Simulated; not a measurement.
# Lu2Ru4Si2C2, LDA: a self-consistent calculation at fixed positions

Program: an electronic-structure code (development build), plane waves with its own PAW datasets. The cell is a known structure type with other elements put in, at an estimated volume. It was generated, and needn't be a real material.

## Input

Lengths are in Å, energies in eV and positions fractional. Keys for the starting density, mixing and convergence are left out.

```yaml
crystal:
  lattice:
    - [3.72347, 0.0, 0.0]
    - [1.861735, -5.38056, 0.0]
    - [0.0, 0.0, -6.957931]
  atoms:
    - { symbol: Lu, position: [0.04809, 0.90382, 0.75] }
    - { symbol: Lu, position: [0.95191, 0.09618, 0.25] }
    - { symbol: Ru, position: [0.66488, 0.67024, 0.44238] }
    - { symbol: Ru, position: [0.33512, 0.32976, 0.94238] }
    - { symbol: Ru, position: [0.33512, 0.32976, 0.55762] }
    - { symbol: Ru, position: [0.66488, 0.67024, 0.05762] }
    - { symbol: Si, position: [0.76927, 0.46146, 0.75] }
    - { symbol: Si, position: [0.23073, 0.53854, 0.25] }
    - { symbol: C, position: [0.5, 0.0, 0.0] }
    - { symbol: C, position: [0.5, 0.0, 0.5] }
kpoints:
  mp_grid: { grid: [5, 4, 3], shift: [0.5, 0.0, 0.0] }
magnetization:
  spin_polarized: false
scf:
  occupations: { method: cold, width: 0.0924 }
  lower_state_search: "off"
hamiltonian:
  pseudopotentials: { kind: paw }
  xc: lda
basis:
  ecutwfc: 420
```

## Result

- Free energy: -53728.3664 eV per cell, -5372.8366 eV per atom (its zero depends on the PAW datasets)
- Energy extrapolated to zero smearing: -53728.3682 eV per cell
- Valence electrons: 130
- k-points at the start of the run: 22
- Spin: not polarised

Electrons near each atom are the smooth valence density's integral over a sphere (radii in Å: Lu 1.40, Ru 1.40, Si 1.40, C 1.06). The spheres may overlap, only waves up to 11 Å⁻¹ are summed, and the values aren't ionic charges.

| Atom | Electrons |
|---|---|
| Lu 1 | 22.96 |
| Lu 2 | 22.96 |
| Ru 3 | 15.86 |
| Ru 4 | 15.86 |
| Ru 5 | 15.86 |
| Ru 6 | 15.86 |
| Si 7 | 4.22 |
| Si 8 | 4.22 |
| C 9 | 4.18 |
| C 10 | 4.18 |

Long-wave Fourier components of the smooth valence density, as its integral over the cell times exp(-iG·r), in electrons:

| h k l | d, Å | Re | Im |
|---|---|---|---|
| 0 1 0 | 5.381 | 11.2 | 0.00 |
| 0 1 1 | 4.256 | -6.66 | 0.00 |
| 0 1 -1 | 4.256 | 6.66 | 0.00 |
| 1 0 0 | 3.519 | 8.28 | 0.00 |
| 1 1 0 | 3.519 | 8.28 | 0.00 |
| 0 0 2 | 3.479 | -2.32 | 0.00 |
| 1 0 1 | 3.140 | 20.2 | 0.00 |
| 1 0 -1 | 3.140 | -20.2 | 0.00 |
| 1 1 1 | 3.140 | -20.2 | 0.00 |
| 1 1 -1 | 3.140 | 20.2 | 0.00 |
| 0 1 2 | 2.921 | -34.9 | 0.00 |
| 0 1 -2 | 2.921 | -34.9 | 0.00 |
| 0 2 0 | 2.690 | -2.06 | 0.00 |
| 1 2 0 | 2.583 | 47.9 | 0.00 |

This state isn't known to be the ground state.
